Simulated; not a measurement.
# Na4Zn2Ge2F8, r2SCAN: a self-consistent calculation at fixed positions

Program: an electronic-structure code (development build), plane waves with its own PAW datasets. The cell is a known structure type with other elements put in, then strained and with its atoms displaced. It was generated, and needn't be a real material.

## Input

Lengths are in Å, energies in eV and positions fractional. Keys for the starting density, mixing and convergence are left out.

```yaml
crystal:
  lattice:
    - [7.336749, -0.019531, -0.04787]
    - [-0.015135, 5.699055, -0.030927]
    - [-0.045295, -0.029764, 5.510177]
  atoms:
    - { symbol: Na, position: [0.761338, 0.695598, 0.004395] }
    - { symbol: Na, position: [0.229246, 0.322152, 0.507463] }
    - { symbol: Na, position: [0.505473, 0.177899, 0.011482] }
    - { symbol: Na, position: [0.002282, 0.82121, 0.481204] }
    - { symbol: Zn, position: [0.004902, 0.203367, 0.976542] }
    - { symbol: Zn, position: [0.530389, 0.803916, 0.516053] }
    - { symbol: Ge, position: [0.25328, 0.710518, 0.99881] }
    - { symbol: Ge, position: [0.750954, 0.276737, 0.516789] }
    - { symbol: F, position: [0.734621, 0.605745, 0.420155] }
    - { symbol: F, position: [0.210792, 0.404751, 0.934552] }
    - { symbol: F, position: [0.554826, 0.151816, 0.467156] }
    - { symbol: F, position: [0.059512, 0.843744, 0.924663] }
    - { symbol: F, position: [0.955496, 0.209111, 0.345661] }
    - { symbol: F, position: [0.424095, 0.779601, 0.857018] }
    - { symbol: F, position: [0.310071, 0.69202, 0.324771] }
    - { symbol: F, position: [0.794167, 0.294351, 0.844897] }
kpoints:
  mp_grid: { grid: [3, 3, 3], shift: [0.5, 0.5, 0.0] }
magnetization:
  spin_polarized: false
scf:
  occupations: { method: gaussian, width: 0.1868 }
  lower_state_search: "off"
hamiltonian:
  pseudopotentials: { kind: paw }
  xc: r2scan
basis:
  ecutwfc: 500
```

## Result

- Free energy: -27682.4875 eV per cell, -1730.1555 eV per atom (its zero depends on the PAW datasets)
- Energy extrapolated to zero smearing: -27682.4546 eV per cell
- Valence electrons: 144
- k-points at the start of the run: 14
- Spin: not polarised

Electrons near each atom are the smooth valence density's integral over a sphere (radii in Å: Na 1.40, Zn 1.40, Ge 1.40, F 0.96). The spheres may overlap, only waves up to 11 Å⁻¹ are summed, and the values aren't ionic charges.

| Atom | Electrons |
|---|---|
| Na 1 | 8.33 |
| Na 2 | 8.34 |
| Na 3 | 8.28 |
| Na 4 | 8.30 |
| Zn 5 | 11.93 |
| Zn 6 | 11.56 |
| Ge 7 | 16.04 |
| Ge 8 | 14.76 |
| F 9 | 6.78 |
| F 10 | 6.82 |
| F 11 | 6.93 |
| F 12 | 6.89 |
| F 13 | 6.81 |
| F 14 | 7.00 |
| F 15 | 6.79 |
| F 16 | 6.86 |

Long-wave Fourier components of the smooth valence density, as its integral over the cell times exp(-iG·r), in electrons:

| h k l | d, Å | Re | Im |
|---|---|---|---|
| 1 0 0 | 7.336 | 2.50 | 1.08 |
| 0 1 0 | 5.699 | -1.87 | 0.39 |
| 0 0 1 | 5.510 | 0.66 | 2.98 |
| 1 -1 0 | 4.512 | -19.7 | 15.3 |
| 1 1 0 | 4.489 | 17.6 | -9.98 |
| 1 0 -1 | 4.437 | 12.1 | -20.5 |
| 1 0 1 | 4.375 | 11.2 | -22.1 |
| 0 1 -1 | 3.983 | -3.96 | 6.52 |
| 0 1 1 | 3.940 | 1.18 | 8.72 |
| 2 0 0 | 3.668 | -6.23 | -1.67 |
| 1 1 -1 | 3.510 | 3.02 | 1.64 |
| 1 -1 -1 | 3.492 | 0.46 | 5.91 |
| 1 -1 1 | 3.490 | -1.82 | -2.02 |
| 1 1 1 | 3.450 | 6.38 | 2.96 |

This state isn't known to be the ground state.
